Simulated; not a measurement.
# Si4Yb2Au4, PBE: a self-consistent calculation at fixed positions

Program: an electronic-structure code (development build), plane waves with its own PAW datasets. The cell is a slab in vacuum. It was generated, and needn't be a real material.

## Input

Lengths are in Å, energies in eV and positions fractional. Keys for the starting density, mixing and convergence are left out.

```yaml
crystal:
  lattice:
    - [4.202287, 0.0, 0.0]
    - [2.165399, -5.436285, 0.0]
    - [0.0, 0.0, 20.340739]
  atoms:
    - { symbol: Si, position: [0.104238, 0.82796, 0.378854] }
    - { symbol: Si, position: [0.247855, 0.547511, 0.208301] }
    - { symbol: Si, position: [0.618463, 0.910882, 0.049778] }
    - { symbol: Si, position: [0.419874, 0.179228, 0.249742] }
    - { symbol: Yb, position: [0.849591, 0.206108, 0.139942] }
    - { symbol: Yb, position: [0.711133, 0.518472, 0.323668] }
    - { symbol: Au, position: [0.542065, 0.827817, 0.176012] }
    - { symbol: Au, position: [0.492257, 0.088671, 0.376936] }
    - { symbol: Au, position: [0.12288, 0.682443, 0.077712] }
    - { symbol: Au, position: [0.018449, 0.988063, 0.278833] }
kpoints:
  mp_grid: { grid: [5, 4, 1], shift: [0.0, 0.0, 0.0] }
magnetization:
  spin_polarized: false
scf:
  occupations: { method: fermi_dirac }
  lower_state_search: "off"
hamiltonian:
  pseudopotentials: { kind: paw }
  xc: pbe
basis:
  ecutwfc: 420
```

## Result

- Free energy: -82729.9115 eV per cell, -8272.9911 eV per atom (its zero depends on the PAW datasets)
- Energy extrapolated to zero smearing: -82729.7649 eV per cell
- Valence electrons: 140
- k-points at the start of the run: 11
- Spin: not polarised

Electrons near each atom are the smooth valence density's integral over a sphere (radii in Å: Si 1.40, Yb 1.40, Au 1.40). The spheres may overlap, only waves up to 11 Å⁻¹ are summed, and the values aren't ionic charges.

| Atom | Electrons |
|---|---|
| Si 1 | 3.59 |
| Si 2 | 3.55 |
| Si 3 | 3.50 |
| Si 4 | 3.94 |
| Yb 5 | 22.06 |
| Yb 6 | 22.04 |
| Au 7 | 18.05 |
| Au 8 | 17.89 |
| Au 9 | 18.00 |
| Au 10 | 18.28 |

Long-wave Fourier components of the smooth valence density, as the integral over the cell of the density times exp(-iG·r), in electrons:

| h k l | d, Å | Re | Im |
|---|---|---|---|
| 0 0 1 | 20.341 | 14.6 | -108 |
| 0 0 2 | 10.170 | -38.9 | -9.53 |
| 0 0 3 | 6.780 | 9.40 | -17.9 |
| 0 1 0 | 5.436 | 17.9 | 6.22 |
| 0 1 1 | 5.252 | 0.18 | -3.85 |
| 0 1 -1 | 5.252 | -3.72 | 26.2 |
| 0 0 4 | 5.085 | -36.9 | -21.3 |
| 0 1 2 | 4.794 | 0.19 | 1.23 |
| 0 1 -2 | 4.794 | -16.9 | 5.67 |
| 0 1 3 | 4.241 | -12.9 | 5.67 |
| 0 1 -3 | 4.241 | -10.7 | 2.13 |
| 0 0 5 | 4.068 | -17.5 | 29.0 |
| 1 1 0 | 3.935 | 15.8 | -11.5 |
| 1 0 0 | 3.904 | 1.26 | 22.1 |

This state isn't known to be the ground state.
